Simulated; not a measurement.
# SeClBi, PBE: a self-consistent calculation at fixed positions

Program: an electronic-structure code (development build), plane waves with its own PAW datasets. The cell is a known structure type with other elements put in, then strained and with its atoms displaced. It was generated, and needn't be a real material.

## Input

Lengths are in Å, energies in eV and positions fractional. Keys for the starting density, mixing and convergence are left out.

```yaml
crystal:
  lattice:
    - [3.964259, 0.094298, 0.162417]
    - [-1.900465, 3.523549, -0.078499]
    - [0.255435, 0.00492, 6.161154]
  atoms:
    - { symbol: Se, position: [0.611318, 0.30094, 0.423567] }
    - { symbol: Cl, position: [0.365747, 0.618037, 0.723718] }
    - { symbol: Bi, position: [0.057136, 0.007956, 0.988771] }
kpoints:
  mp_grid: { grid: [5, 5, 3], shift: [0.5, 0.5, 0.0] }
magnetization:
  spin_polarized: false
scf:
  occupations: { method: fermi_dirac }
  lower_state_search: "off"
hamiltonian:
  pseudopotentials: { kind: paw }
  xc: pbe
basis:
  ecutwfc: 420
```

## Result

- Free energy: -18944.2332 eV per cell, -6314.7444 eV per atom (its zero depends on the PAW datasets)
- Energy extrapolated to zero smearing: -18944.2052 eV per cell
- Valence electrons: 38
- k-points at the start of the run: 38
- Spin: not polarised

Electrons near each atom are the smooth valence density's integral over a sphere (radii in Å: Se 1.40, Cl 1.28, Bi 1.40). The spheres may overlap, only waves up to 11 Å⁻¹ are summed, and the values aren't ionic charges.

| Atom | Electrons |
|---|---|
| Se 1 | 14.68 |
| Cl 2 | 6.18 |
| Bi 3 | 12.56 |

Long-wave Fourier components of the smooth valence density, as the integral over the cell of the density times exp(-iG·r), in electrons:

| h k l | d, Å | Re | Im |
|---|---|---|---|
| 0 0 1 | 6.146 | -1.43 | -0.10 |
| 0 1 0 | 3.568 | 2.30 | -8.93 |
| 1 0 0 | 3.527 | -3.36 | 1.32 |
| 1 -1 0 | 3.390 | 3.94 | -9.46 |
| 1 0 1 | 3.160 | 21.9 | -6.72 |
| 0 1 -1 | 3.087 | 18.7 | 8.89 |
| 0 1 1 | 3.084 | 4.29 | 8.04 |
| 0 0 2 | 3.073 | 10.8 | 9.13 |
| 1 -1 1 | 3.062 | 3.10 | 8.39 |
| 1 0 -1 | 2.967 | 8.90 | -10.5 |
| 1 -1 -1 | 2.883 | 18.2 | 3.69 |
| 1 0 2 | 2.405 | -1.98 | -1.46 |
| 1 -1 2 | 2.362 | 11.4 | -10.6 |
| 0 1 -2 | 2.330 | -1.69 | -5.54 |

This state isn't known to be the ground state.
